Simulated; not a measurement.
# I4SiCu, PBE: a self-consistent calculation at fixed positions

Program: an electronic-structure code (development build), plane waves with its own PAW datasets. The cell is a known structure type with other elements put in, at an estimated volume. It was generated, and needn't be a real material.

## Input

Lengths are in Å, energies in eV and positions fractional. Keys for the starting density, mixing and convergence are left out.

```yaml
crystal:
  lattice:
    - [0.0, 6.17358, 0.0]
    - [6.17358, 0.0, 0.0]
    - [3.08679, 3.08679, -5.796365]
  atoms:
    - { symbol: I, position: [0.63705, 0.62495, 0.24778] }
    - { symbol: I, position: [0.37505, 0.88483, 0.75222] }
    - { symbol: I, position: [0.11517, 0.12727, 0.24778] }
    - { symbol: I, position: [0.87273, 0.36295, 0.75222] }
    - { symbol: Si, position: [0.75, 0.25, 0.5] }
    - { symbol: Cu, position: [0.5, 0.5, 0.0] }
kpoints:
  mp_grid: { grid: [4, 4, 3], shift: [0.0, 0.0, 0.5] }
magnetization:
  spin_polarized: false
scf:
  occupations: { method: fermi_dirac }
  lower_state_search: "off"
hamiltonian:
  pseudopotentials: { kind: paw }
  xc: pbe
basis:
  ecutwfc: 420
```

## Result

- Free energy: -37313.2426 eV per cell, -6218.8738 eV per atom (its zero depends on the PAW datasets)
- Energy extrapolated to zero smearing: -37313.1827 eV per cell
- Valence electrons: 91
- k-points at the start of the run: 26
- Spin: not polarised

Electrons near each atom are the smooth valence density's integral over a sphere (radii in Å: I 1.40, Si 1.40, Cu 1.40). The spheres may overlap, only waves up to 11 Å⁻¹ are summed, and the values aren't ionic charges.

| Atom | Electrons |
|---|---|
| I 1 | 15.11 |
| I 2 | 15.11 |
| I 3 | 15.11 |
| I 4 | 15.11 |
| Si 5 | 3.17 |
| Cu 6 | 18.37 |

Long-wave Fourier components of the smooth valence density, as its integral over the cell times exp(-iG·r), in electrons:

| h k l | d, Å | Re | Im |
|---|---|---|---|
| 0 0 1 | 5.796 | 15.6 | 0.00 |
| 0 1 0 | 5.449 | -16.1 | -4.06 |
| 0 1 1 | 5.449 | -16.1 | 4.06 |
| 1 0 0 | 5.449 | -16.1 | 4.06 |
| 1 0 1 | 5.449 | -16.1 | -4.06 |
| 1 1 1 | 4.365 | 14.5 | 0.00 |
| 1 -1 0 | 4.365 | 14.5 | 0.00 |
| 1 1 0 | 3.487 | 16.9 | -45.3 |
| 1 1 2 | 3.487 | 16.9 | 45.3 |
| 1 -1 1 | 3.487 | 16.9 | -45.3 |
| 1 -1 -1 | 3.487 | 16.9 | 45.3 |
| 0 1 2 | 3.276 | -16.0 | 0.09 |
| 0 1 -1 | 3.276 | -16.0 | -0.09 |
| 1 0 2 | 3.276 | -16.0 | -0.09 |

This state isn't known to be the ground state.
